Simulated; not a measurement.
# Si2LuPt2, PBE0 with spin-orbit coupling: a self-consistent calculation at fixed positions

Program: an electronic-structure code (development build), plane waves with its own PAW datasets. The cell is a known structure type with other elements put in, at an estimated volume. It was generated, and needn't be a real material.

## Input

Lengths are in Å, energies in eV and positions fractional. Keys for the starting density, mixing and convergence are left out.

```yaml
crystal:
  lattice:
    - [0.0, 4.119965, 0.0]
    - [4.119965, 0.0, 0.0]
    - [2.059982, 2.059982, -5.056087]
  atoms:
    - { symbol: Si, position: [0.362, 0.362, 0.276] }
    - { symbol: Si, position: [0.638, 0.638, 0.724] }
    - { symbol: Lu, position: [0.0, 0.0, 0.0] }
    - { symbol: Pt, position: [0.75, 0.25, 0.5] }
    - { symbol: Pt, position: [0.25, 0.75, 0.5] }
kpoints:
  mp_grid: { grid: [3, 3, 2], shift: [0, 0, 0] }
magnetization:
  noncollinear: true
  spin_orbit: true
scf:
  occupations: { method: fermi_dirac, width: 0.0252 }
hamiltonian:
  pseudopotentials: { kind: paw_fr }
  xc: pbe0
basis:
  ecutwfc: 420
```

## Result

The hybrid ran on the mesh above. Its free energy and density were then corrected to a 5×5×4 mesh, by adding the change that a PBE run showed between the two meshes.

- Free energy: -41076.7570 eV per cell, -8215.3514 eV per atom (its zero depends on the PAW datasets)
- Valence electrons: 69
- k-points at the start of the run: 8
- Spin: spinor wavefunctions, with every site's spin moment under 0.01 μB

Electrons near each atom are the smooth valence density's integral over a sphere (radii in Å: Si 1.40, Lu 1.40, Pt 1.40). The spheres may overlap, only waves up to 11 Å⁻¹ are summed, and the values aren't ionic charges.

| Atom | Electrons |
|---|---|
| Si 1 | 4.01 |
| Si 2 | 4.01 |
| Lu 3 | 22.67 |
| Pt 4 | 17.47 |
| Pt 5 | 17.47 |

Long-wave Fourier components of the smooth valence density, as its integral over the cell times exp(-iG·r), in electrons:

| h k l | d, Å | Re | Im |
|---|---|---|---|
| 0 0 1 | 5.056 | -9.31 | 0.00 |
| 0 1 0 | 3.815 | 16.9 | 0.00 |
| 0 1 1 | 3.815 | 16.9 | 0.00 |
| 1 0 0 | 3.815 | 16.9 | 0.00 |
| 1 0 1 | 3.815 | 16.9 | 0.00 |
| 1 -1 0 | 2.913 | -2.50 | 0.00 |
| 1 1 1 | 2.913 | -2.49 | 0.00 |
| 0 1 2 | 2.609 | 16.7 | 0.00 |
| 1 0 2 | 2.609 | 16.7 | 0.00 |
| 0 1 -1 | 2.609 | 16.7 | 0.00 |
| 1 0 -1 | 2.609 | 16.7 | 0.00 |
| 0 0 2 | 2.528 | 32.2 | 0.00 |
| 1 1 2 | 2.524 | 33.1 | 0.00 |
| 1 -1 1 | 2.524 | 33.1 | 0.00 |

This state isn't known to be the ground state.
